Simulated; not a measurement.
# H3LiNi, PBE: a self-consistent calculation at fixed positions

Program: an electronic-structure code (development build), plane waves with its own PAW datasets. The cell is a known structure type with other elements put in, at an estimated volume. It was generated, and needn't be a real material.

## Input

Lengths are in Å, energies in eV and positions fractional. Keys for the starting density, mixing and convergence are left out.

```yaml
crystal:
  lattice:
    - [3.255599, 0.0, 0.0]
    - [0.0, 3.255599, 0.0]
    - [0.0, 0.0, 3.255599]
  atoms:
    - { symbol: H, position: [0.5, 0.0, 0.0] }
    - { symbol: H, position: [0.0, 0.5, 0.0] }
    - { symbol: H, position: [0.0, 0.0, 0.5] }
    - { symbol: Li, position: [0.5, 0.5, 0.5] }
    - { symbol: Ni, position: [0.0, 0.0, 0.0] }
kpoints:
  mp_grid: { grid: [6, 6, 6], shift: [0.0, 0.0, 0.0] }
magnetization:
  spin_polarized: false
scf:
  occupations: { method: fermi_dirac, width: 0.0187 }
  lower_state_search: "off"
hamiltonian:
  pseudopotentials: { kind: paw }
  xc: pbe
basis:
  ecutwfc: 420
```

## Result

- Free energy: -6093.2769 eV per cell, -1218.6554 eV per atom (its zero depends on the PAW datasets)
- Energy extrapolated to zero smearing: -6093.2763 eV per cell
- Valence electrons: 24
- k-points at the start of the run: 20
- Spin: not polarised

Electrons near each atom are the smooth valence density's integral over a sphere (radii in Å: H 0.66, Li 1.40, Ni 1.38). The spheres may overlap, only waves up to 11 Å⁻¹ are summed, and the values aren't ionic charges.

| Atom | Electrons |
|---|---|
| H 1 | 0.70 |
| H 2 | 0.70 |
| H 3 | 0.70 |
| Li 4 | 2.73 |
| Ni 5 | 18.18 |

Long-wave Fourier components of the smooth valence density, as its integral over the cell times exp(-iG·r), in electrons:

| h k l | d, Å | Re | Im |
|---|---|---|---|
| 0 0 1 | 3.256 | 12.9 | 0.00 |
| 0 1 0 | 3.256 | 12.9 | 0.00 |
| 1 0 0 | 3.256 | 12.9 | 0.00 |
| 0 1 1 | 2.302 | 12.7 | 0.00 |
| 0 1 -1 | 2.302 | 12.7 | 0.00 |
| 1 0 1 | 2.302 | 12.7 | 0.00 |
| 1 0 -1 | 2.302 | 12.7 | 0.00 |
| 1 1 0 | 2.302 | 12.7 | 0.00 |
| 1 -1 0 | 2.302 | 12.7 | 0.00 |
| 1 1 1 | 1.880 | 7.29 | 0.00 |
| 1 1 -1 | 1.880 | 7.29 | 0.00 |
| 1 -1 1 | 1.880 | 7.29 | 0.00 |
| 1 -1 -1 | 1.880 | 7.29 | 0.00 |
| 0 0 2 | 1.628 | 10.8 | 0.00 |

This state isn't known to be the ground state.
